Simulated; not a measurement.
# La7Se2Tl3, PBE: a self-consistent calculation at fixed positions

Program: an electronic-structure code (development build), plane waves with its own PAW datasets. The cell is a known structure type with other elements put in, then strained and with its atoms displaced. It was generated, and needn't be a real material.

## Input

Lengths are in Å, energies in eV and positions fractional. Keys for the starting density, mixing and convergence are left out.

```yaml
crystal:
  lattice:
    - [5.311201, -0.001166, 0.199627]
    - [2.658546, -13.335786, 0.340437]
    - [-0.198812, 0.094849, -5.634761]
  atoms:
    - { symbol: La, position: [0.99625, 0.000961, 0.002055] }
    - { symbol: Se, position: [0.090997, 0.799571, 0.023299] }
    - { symbol: Se, position: [0.874872, 0.217524, 0.97552] }
    - { symbol: La, position: [0.378859, 0.194263, 0.988286] }
    - { symbol: La, position: [0.589386, 0.788209, 0.022193] }
    - { symbol: La, position: [0.164754, 0.604795, 0.073273] }
    - { symbol: La, position: [0.809482, 0.406233, 0.993055] }
    - { symbol: Tl, position: [0.275721, 0.407565, 0.495155] }
    - { symbol: Tl, position: [0.69302, 0.589739, 0.50886] }
    - { symbol: Tl, position: [0.512325, 0.012452, 0.500812] }
    - { symbol: La, position: [0.082511, 0.79184, 0.517556] }
    - { symbol: La, position: [0.865617, 0.199274, 0.467381] }
kpoints:
  mp_grid: { grid: [4, 2, 3], shift: [0.5, 0.0, 0.5] }
magnetization:
  spin_polarized: false
scf:
  occupations: { method: fermi_dirac }
  lower_state_search: "off"
hamiltonian:
  pseudopotentials: { kind: paw }
  xc: pbe
basis:
  ecutwfc: 420
```

## Result

- Free energy: -89026.8263 eV per cell, -7418.9022 eV per atom (its zero depends on the PAW datasets)
- Energy extrapolated to zero smearing: -89026.6579 eV per cell
- Valence electrons: 148
- k-points at the start of the run: 12
- Spin: not polarised

Electrons near each atom are the smooth valence density's integral over a sphere (radii in Å: La 1.40, Se 1.40, Tl 1.40). The spheres may overlap, only waves up to 11 Å⁻¹ are summed, and the values aren't ionic charges.

| Atom | Electrons |
|---|---|
| La 1 | 8.30 |
| Se 2 | 15.69 |
| Se 3 | 15.67 |
| La 4 | 8.38 |
| La 5 | 8.39 |
| La 6 | 8.33 |
| La 7 | 8.31 |
| Tl 8 | 11.23 |
| Tl 9 | 11.24 |
| Tl 10 | 11.26 |
| La 11 | 8.28 |
| La 12 | 8.27 |

Long-wave Fourier components of the smooth valence density, as its integral over the cell times exp(-iG·r), in electrons:

| h k l | d, Å | Re | Im |
|---|---|---|---|
| 0 1 0 | 13.329 | 4.92 | -0.56 |
| 0 2 0 | 6.665 | -19.5 | -1.78 |
| 0 0 1 | 5.621 | 19.0 | -4.14 |
| 0 1 -1 | 5.245 | 5.03 | -1.11 |
| 1 0 0 | 5.200 | 19.7 | 4.01 |
| 1 1 0 | 5.198 | 15.8 | 2.86 |
| 0 1 1 | 5.116 | 15.2 | 2.04 |
| 1 -1 0 | 4.555 | -11.5 | -2.12 |
| 1 2 0 | 4.550 | -7.03 | 3.94 |
| 0 3 0 | 4.443 | -15.8 | -2.30 |
| 0 2 -1 | 4.372 | -28.7 | 3.29 |
| 0 2 1 | 4.225 | -29.9 | 3.43 |
| 1 1 -1 | 3.974 | 19.3 | -2.77 |
| 1 0 -1 | 3.946 | 29.1 | 2.13 |

This state isn't known to be the ground state.
